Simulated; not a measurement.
# SeEu8, a composed functional: a self-consistent calculation at fixed positions

Program: an electronic-structure code (development build), plane waves with its own PAW datasets. The cell is a known structure type with other elements put in, at an estimated volume. It was generated, and needn't be a real material.

## Input

Lengths are in Å, energies in eV and positions fractional. Keys for the starting density, mixing and convergence are left out.

```yaml
crystal:
  lattice:
    - [9.902234, 0.0, 0.0]
    - [-4.951117, 8.575588, 0.0]
    - [0.0, 0.0, 4.056615]
  atoms:
    - { symbol: Se, position: [0.0, 0.0, 0.5] }
    - { symbol: Eu, position: [0.6135, 0.0, 0.5] }
    - { symbol: Eu, position: [0.3865, 0.3865, 0.5] }
    - { symbol: Eu, position: [0.0, 0.6135, 0.5] }
    - { symbol: Eu, position: [0.3333, 0.6667, 0.0] }
    - { symbol: Eu, position: [0.6667, 0.3333, 0.0] }
    - { symbol: Eu, position: [0.277, 0.0, 0.0] }
    - { symbol: Eu, position: [0.723, 0.723, 0.0] }
    - { symbol: Eu, position: [0.0, 0.277, 0.0] }
kpoints:
  mp_grid: { grid: [2, 2, 5], shift: [0.0, 0.0, 0.5] }
magnetization:
  spin_polarized: false
scf:
  occupations: { method: fermi_dirac, width: 0.0277 }
  lower_state_search: standard
hamiltonian:
  pseudopotentials: { kind: paw }
  xc: { exchange: r2scan, correlation: pbe }
basis:
  ecutwfc: 500
```

## Result

- Free energy: -75652.3445 eV per cell, -8405.8161 eV per atom (its zero depends on the PAW datasets)
- Energy extrapolated to zero smearing: -75652.2847 eV per cell
- Valence electrons: 152
- k-points at the start of the run: 12 (the crystal's symmetry wasn't imposed)
- Spin: not polarised

Electrons near each atom are the smooth valence density's integral over a sphere (radii in Å: Se 1.40, Eu 1.40). The spheres may overlap, only waves up to 11 Å⁻¹ are summed, and the values aren't ionic charges.

| Atom | Electrons |
|---|---|
| Se 1 | 14.97 |
| Eu 2 | 14.62 |
| Eu 3 | 14.62 |
| Eu 4 | 14.62 |
| Eu 5 | 14.67 |
| Eu 6 | 14.68 |
| Eu 7 | 14.60 |
| Eu 8 | 14.60 |
| Eu 9 | 14.60 |

Long-wave Fourier components of the smooth valence density, as its integral over the cell times exp(-iG·r), in electrons:

| h k l | d, Å | Re | Im |
|---|---|---|---|
| 0 1 0 | 8.576 | 1.84 | 0.00 |
| 1 0 0 | 8.576 | 1.84 | 0.00 |
| 1 -1 0 | 8.576 | 1.82 | 0.00 |
| 1 1 0 | 4.951 | 5.20 | -0.18 |
| 1 -2 0 | 4.951 | 5.18 | -0.17 |
| 2 -1 0 | 4.951 | 5.19 | 0.17 |
| 0 2 0 | 4.288 | 5.86 | 0.00 |
| 2 0 0 | 4.288 | 5.86 | 0.00 |
| 2 -2 0 | 4.288 | 5.90 | 0.00 |
| 0 0 1 | 4.057 | 10.9 | 0.01 |
| 0 1 1 | 3.667 | -10.2 | 0.00 |
| 0 1 -1 | 3.667 | -10.2 | -0.01 |
| 1 0 1 | 3.667 | -10.2 | -0.02 |
| 1 0 -1 | 3.667 | -10.2 | 0.00 |

This state isn't known to be the ground state.
